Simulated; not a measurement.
# K2H8Al2, r2SCAN: a self-consistent calculation at fixed positions

Program: an electronic-structure code (development build), plane waves with its own PAW datasets. The cell matches entry 1533793 of the Crystallography Open Database, at 0.999 times its volume per atom.

## Input

Lengths are in Å, energies in eV and positions fractional. Keys for the starting density, mixing and convergence are left out.

```yaml
crystal:
  lattice:
    - [0.0, 5.440883, 0.0]
    - [5.440883, 0.0, 0.0]
    - [2.720441, 2.720441, -6.3292]
  atoms:
    - { symbol: K, position: [0.375, 0.125, 0.75] }
    - { symbol: K, position: [0.625, 0.875, 0.25] }
    - { symbol: H, position: [0.8952, 0.7999, 0.9182] }
    - { symbol: H, position: [0.2999, 0.1866, 0.4182] }
    - { symbol: H, position: [0.6866, 0.2819, 0.9182] }
    - { symbol: H, position: [0.7819, 0.3952, 0.4182] }
    - { symbol: H, position: [0.1048, 0.2001, 0.0818] }
    - { symbol: H, position: [0.7001, 0.8134, 0.5818] }
    - { symbol: H, position: [0.3134, 0.7181, 0.0818] }
    - { symbol: H, position: [0.2181, 0.6048, 0.5818] }
    - { symbol: Al, position: [0.875, 0.625, 0.75] }
    - { symbol: Al, position: [0.125, 0.375, 0.25] }
kpoints:
  mp_grid: { grid: [4, 4, 3], shift: [0.0, 0.0, 0.0] }
magnetization:
  spin_polarized: false
scf:
  occupations: { method: fermi_dirac, width: 0.0119 }
  lower_state_search: "off"
hamiltonian:
  pseudopotentials: { kind: paw }
  xc: r2scan
basis:
  ecutwfc: 500
```

## Result

- Free energy: -4294.6269 eV per cell, -357.8856 eV per atom (its zero depends on the PAW datasets)
- Energy extrapolated to zero smearing: -4294.6269 eV per cell
- Valence electrons: 32
- k-points at the start of the run: 26
- Spin: not polarised

Electrons near each atom are the smooth valence density's integral over a sphere (radii in Å: K 1.40, H 0.66, Al 1.40). The spheres may overlap, only waves up to 11 Å⁻¹ are summed, and the values aren't ionic charges.

| Atom | Electrons |
|---|---|
| K 1 | 7.84 |
| K 2 | 7.84 |
| H 3 | 0.63 |
| H 4 | 0.63 |
| H 5 | 0.63 |
| H 6 | 0.63 |
| H 7 | 0.63 |
| H 8 | 0.63 |
| H 9 | 0.63 |
| H 10 | 0.63 |
| Al 11 | 1.87 |
| Al 12 | 1.87 |

Long-wave Fourier components of the smooth valence density, as the integral over the cell of the density times exp(-iG·r), in electrons:

| h k l | d, Å | Re | Im |
|---|---|---|---|
| 0 1 1 | 4.999 | 7.08 | 0.00 |
| 1 0 1 | 4.999 | 7.08 | 0.00 |
| 0 1 0 | 4.999 | 7.08 | 0.00 |
| 1 0 0 | 4.999 | -7.08 | 0.00 |
| 0 1 2 | 3.334 | -4.95 | 0.00 |
| 0 1 -1 | 3.334 | -4.95 | 0.00 |
| 1 0 2 | 3.334 | 4.95 | 0.00 |
| 1 0 -1 | 3.334 | -4.95 | 0.00 |
| 1 1 0 | 3.288 | -11.9 | 0.00 |
| 1 1 2 | 3.288 | 11.9 | 0.00 |
| 1 -1 1 | 3.288 | 11.9 | 0.00 |
| 1 -1 -1 | 3.288 | -11.9 | 0.00 |
| 0 0 2 | 3.165 | -8.50 | 0.00 |
| 0 2 1 | 2.720 | 7.62 | 0.00 |

This state isn't known to be the ground state.
